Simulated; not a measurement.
# ReO6MgSr2, PBE: a self-consistent calculation at fixed positions

Program: an electronic-structure code (development build), plane waves with its own PAW datasets. The cell matches entry 1532707 of the Crystallography Open Database, at 1.022 times its volume per atom.

## Input

Lengths are in Å, energies in eV and positions fractional. Keys for the starting density, mixing and convergence are left out.

```yaml
crystal:
  lattice:
    - [0.0, 5.612278, 0.0]
    - [5.612278, 0.0, 0.0]
    - [2.806139, 2.806139, -3.991095]
  atoms:
    - { symbol: Re, position: [0.0, 0.0, 0.0] }
    - { symbol: O, position: [0.2466, 0.2466, 0.0] }
    - { symbol: O, position: [0.2466, 0.7534, 0.0] }
    - { symbol: O, position: [0.7534, 0.7534, 0.0] }
    - { symbol: O, position: [0.7534, 0.2466, 0.0] }
    - { symbol: Mg, position: [0.5, 0.5, 0.0] }
    - { symbol: O, position: [0.2471, 0.2471, 0.5058] }
    - { symbol: O, position: [0.7529, 0.7529, 0.4942] }
    - { symbol: Sr, position: [0.75, 0.25, 0.5] }
    - { symbol: Sr, position: [0.25, 0.75, 0.5] }
kpoints:
  mp_grid: { grid: [4, 4, 5], shift: [0.0, 0.0, 0.5] }
magnetization:
  spin_polarized: false
scf:
  occupations: { method: fermi_dirac, width: 0.1149 }
  lower_state_search: "off"
hamiltonian:
  pseudopotentials: { kind: paw }
  xc: pbe
basis:
  ecutwfc: 420
```

## Result

- Free energy: -23294.6764 eV per cell, -2329.4676 eV per atom (its zero depends on the PAW datasets)
- Energy extrapolated to zero smearing: -23294.5839 eV per cell
- Valence electrons: 81
- k-points at the start of the run: 27
- Spin: not polarised

Electrons near each atom are the smooth valence density's integral over a sphere (radii in Å: Re 1.40, O 0.95, Mg 1.40, Sr 1.40). The spheres may overlap, only waves up to 11 Å⁻¹ are summed, and the values aren't ionic charges.

| Atom | Electrons |
|---|---|
| Re 1 | 14.35 |
| O 2 | 5.72 |
| O 3 | 5.72 |
| O 4 | 5.72 |
| O 5 | 5.72 |
| Mg 6 | 10.05 |
| O 7 | 5.71 |
| O 8 | 5.71 |
| Sr 9 | 8.02 |
| Sr 10 | 8.02 |

Long-wave Fourier components of the smooth valence density, as the integral over the cell of the density times exp(-iG·r), in electrons:

| h k l | d, Å | Re | Im |
|---|---|---|---|
| 0 1 0 | 4.591 | 3.37 | 0.00 |
| 0 1 1 | 4.591 | 3.37 | 0.00 |
| 1 0 0 | 4.591 | 3.37 | 0.00 |
| 1 0 1 | 4.591 | 3.37 | 0.00 |
| 0 0 1 | 3.991 | 16.2 | 0.00 |
| 1 1 1 | 3.969 | 16.2 | 0.00 |
| 1 -1 0 | 3.969 | 16.2 | 0.00 |
| 1 1 0 | 2.814 | 14.3 | 0.00 |
| 1 1 2 | 2.814 | 14.3 | 0.00 |
| 1 -1 1 | 2.814 | 14.3 | 0.00 |
| 1 -1 -1 | 2.814 | 14.3 | 0.00 |
| 0 2 1 | 2.806 | 14.2 | 0.00 |
| 2 0 1 | 2.806 | 14.2 | 0.00 |
| 0 1 -1 | 2.404 | -0.39 | 0.00 |

This state isn't known to be the ground state.
